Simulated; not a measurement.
# PLu, a composed functional: a self-consistent calculation at fixed positions

Program: an electronic-structure code (development build), plane waves with its own PAW datasets. The cell is a known structure type with other elements put in, at an estimated volume. It was generated, and needn't be a real material.

## Input

Lengths are in Å, energies in eV and positions fractional. Keys for the starting density, mixing and convergence are left out.

```yaml
crystal:
  lattice:
    - [0.0, 2.788264, 2.788264]
    - [2.788264, 0.0, 2.788264]
    - [2.788264, 2.788264, 0.0]
  atoms:
    - { symbol: P, position: [0.5, 0.5, 0.5] }
    - { symbol: Lu, position: [0.0, 0.0, 0.0] }
kpoints:
  mp_grid: { grid: [6, 6, 6], shift: [0.0, 0.0, 0.0] }
magnetization:
  spin_polarized: false
scf:
  occupations: { method: gaussian, width: 0.155 }
  lower_state_search: "off"
hamiltonian:
  pseudopotentials: { kind: paw }
  xc:
    exchange: { pbe: { weight: 1.0, kappa: 0.805, mu: 0.1823 } }
    correlation: { pbe: { weight: 1.0, beta: 0.0339 } }
basis:
  ecutwfc: 420
```

## Result

- Free energy: -15462.1390 eV per cell, -7731.0695 eV per atom (its zero depends on the PAW datasets)
- Energy extrapolated to zero smearing: -15462.1375 eV per cell
- Valence electrons: 30
- k-points at the start of the run: 16
- Spin: not polarised

Electrons near each atom are the smooth valence density's integral over a sphere (radii in Å: P 1.39, Lu 1.40). The spheres may overlap, only waves up to 11 Å⁻¹ are summed, and the values aren't ionic charges.

| Atom | Electrons |
|---|---|
| P 1 | 4.67 |
| Lu 2 | 22.87 |

Long-wave Fourier components of the smooth valence density, as its integral over the cell times exp(-iG·r), in electrons:

| h k l | d, Å | Re | Im |
|---|---|---|---|
| 1 1 1 | 3.220 | 15.7 | 0.00 |
| 0 0 1 | 3.220 | 15.7 | 0.00 |
| 0 1 0 | 3.220 | 15.7 | 0.00 |
| 1 0 0 | 3.220 | 15.7 | 0.00 |
| 0 1 1 | 2.788 | 18.0 | 0.00 |
| 1 0 1 | 2.788 | 18.0 | 0.00 |
| 1 1 0 | 2.788 | 18.0 | 0.00 |
| 1 2 1 | 1.972 | 12.6 | 0.00 |
| 2 1 1 | 1.972 | 12.6 | 0.00 |
| 0 1 -1 | 1.972 | 12.6 | 0.00 |
| 1 0 -1 | 1.972 | 12.6 | 0.00 |
| 1 1 2 | 1.972 | 12.6 | 0.00 |
| 1 -1 0 | 1.972 | 12.6 | 0.00 |
| 1 2 2 | 1.681 | 10.3 | 0.00 |

This state isn't known to be the ground state.
